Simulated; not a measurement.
# Ni2F4, a composed functional: a self-consistent calculation at fixed positions

Program: an electronic-structure code (development build), plane waves with its own PAW datasets. The cell matches entry 9007538 of the Crystallography Open Database, at 1.010 times its volume per atom.

## Input

Lengths are in Å, energies in eV and positions fractional. Keys for the starting density, mixing and convergence are left out.

```yaml
crystal:
  lattice:
    - [4.664705, 0.0, 0.0]
    - [0.0, 4.664705, 0.0]
    - [0.0, 0.0, 3.093685]
  atoms:
    - { symbol: Ni, position: [0.0, 0.0, 0.0], spin: 2.0 }
    - { symbol: Ni, position: [0.5, 0.5, 0.5], spin: 2.0 }
    - { symbol: F, position: [0.3012, 0.3012, 0.0] }
    - { symbol: F, position: [0.1988, 0.8012, 0.5] }
    - { symbol: F, position: [0.6988, 0.6988, 0.0] }
    - { symbol: F, position: [0.8012, 0.1988, 0.5] }
kpoints:
  mp_grid: { grid: [2, 2, 4], shift: [0, 0, 0] }
magnetization:
  spin_polarized: true
scf:
  occupations: { method: fermi_dirac }
  lower_state_search: full
hamiltonian:
  pseudopotentials: { kind: paw }
  xc: { preset: r2scan0, exx: 0.345 }
basis:
  ecutwfc: 500
```

## Result

The hybrid ran on the mesh above. Its free energy and density were then corrected to a 4×4×6 mesh, by adding the change that an r2SCAN run showed between the two meshes.

- Free energy: -14925.7848 eV per cell, -2487.6308 eV per atom (its zero depends on the PAW datasets)
- Valence electrons: 64
- Spin: collinear
- Total spin moment of the cell: about 0.0 μB

Electrons near each atom are the smooth valence density's integral over a sphere (radii in Å: Ni 1.38, F 0.96). The spheres may overlap, only waves up to 11 Å⁻¹ are summed, and the values aren't ionic charges. The spin moments are the program's own, from other spheres that don't overlap.

| Atom | Electrons | Spin moment, μB |
|---|---|---|
| Ni 1 | 17.44 | -1.80 |
| Ni 2 | 17.44 | 1.80 |
| F 3 | 6.80 | 0.02 |
| F 4 | 6.80 | -0.02 |
| F 5 | 6.80 | 0.02 |
| F 6 | 6.80 | -0.02 |

Long-wave Fourier components of the smooth valence density, as its integral over the cell times exp(-iG·r), in electrons:

| h k l | d, Å | Re | Im |
|---|---|---|---|
| 1 1 0 | 3.298 | 30.1 | 0.00 |
| 1 -1 0 | 3.298 | 30.1 | 0.00 |
| 0 1 1 | 2.578 | 18.5 | 0.00 |
| 0 1 -1 | 2.578 | 18.5 | 0.00 |
| 1 0 1 | 2.578 | 18.5 | 0.00 |
| 1 0 -1 | 2.578 | 18.5 | 0.00 |
| 0 2 0 | 2.332 | 8.61 | 0.00 |
| 2 0 0 | 2.332 | 8.61 | 0.00 |
| 1 1 1 | 2.256 | -16.3 | 0.00 |
| 1 1 -1 | 2.256 | -16.3 | 0.00 |
| 1 -1 1 | 2.256 | 16.3 | 0.00 |
| 1 -1 -1 | 2.256 | 16.3 | 0.00 |
| 1 2 0 | 2.086 | 9.58 | 0.00 |
| 1 -2 0 | 2.086 | -9.58 | 0.00 |

This state isn't known to be the ground state.
